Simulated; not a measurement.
# Ni3Se2Pb2, RPBE with spin-orbit coupling: a self-consistent calculation at fixed positions

Program: an electronic-structure code (development build), plane waves with its own PAW datasets. The cell is strained, with displaced atoms. It was generated, and needn't be a real material.

## Input

Lengths are in Å, energies in eV and positions fractional. Keys for the starting density, mixing and convergence are left out.

```yaml
crystal:
  lattice:
    - [2.731399, 4.71916, -0.01295]
    - [-2.727149, 4.716706, -0.00263]
    - [-0.010166, -3.152915, 4.633902]
  atoms:
    - { symbol: Ni, position: [0.015442, 0.979125, 0.469958] }
    - { symbol: Ni, position: [0.512222, 0.96178, 0.506922] }
    - { symbol: Ni, position: [0.997583, 0.497258, 0.532536] }
    - { symbol: Se, position: [0.270617, 0.321755, 0.861923] }
    - { symbol: Se, position: [0.71397, 0.72297, 0.144253] }
    - { symbol: Pb, position: [0.501822, 0.490328, 0.498231] }
    - { symbol: Pb, position: [0.983272, 0.991563, 0.994257] }
kpoints:
  mp_grid: { grid: [4, 4, 4], shift: [0.5, 0.0, 0.0] }
magnetization:
  noncollinear: true
  spin_orbit: true
scf:
  occupations: { method: fermi_dirac, width: 0.048 }
hamiltonian:
  pseudopotentials: { kind: paw_fr }
  xc: rpbe
basis:
  ecutwfc: 420
```

## Result

- Free energy: -52406.0350 eV per cell, -7486.5764 eV per atom (its zero depends on the PAW datasets)
- Energy extrapolated to zero smearing: -52406.0181 eV per cell
- Valence electrons: 114
- k-points at the start of the run: 32
- Spin: spinor wavefunctions, with every site's spin moment under 0.01 μB

Electrons near each atom are the smooth valence density's integral over a sphere (radii in Å: Ni 1.38, Se 1.40, Pb 1.40). The spheres may overlap, only waves up to 11 Å⁻¹ are summed, and the values aren't ionic charges.

| Atom | Electrons |
|---|---|
| Ni 1 | 17.95 |
| Ni 2 | 17.89 |
| Ni 3 | 18.17 |
| Se 4 | 15.47 |
| Se 5 | 15.30 |
| Pb 6 | 12.16 |
| Pb 7 | 12.12 |

Long-wave Fourier components of the smooth valence density, as its integral over the cell times exp(-iG·r), in electrons:

| h k l | d, Å | Re | Im |
|---|---|---|---|
| 0 0 1 | 4.629 | -30.1 | 0.86 |
| 0 1 0 | 4.474 | 7.17 | 6.58 |
| 1 1 -1 | 4.472 | 9.96 | 10.6 |
| 1 0 0 | 4.468 | 11.0 | 0.89 |
| 1 0 -1 | 3.916 | -17.3 | -0.58 |
| 0 1 -1 | 3.902 | -19.2 | 3.41 |
| 1 1 0 | 3.896 | -18.3 | 1.52 |
| 1 1 -2 | 2.800 | 14.8 | -13.4 |
| 0 1 1 | 2.799 | 12.5 | -9.96 |
| 1 0 1 | 2.791 | 14.3 | 1.05 |
| 1 -1 0 | 2.729 | 20.5 | 4.83 |
| 2 1 -1 | 2.726 | 20.7 | 6.02 |
| 1 2 -1 | 2.724 | 19.2 | 0.20 |
| 1 0 -2 | 2.400 | -7.59 | -1.75 |

This state isn't known to be the ground state.
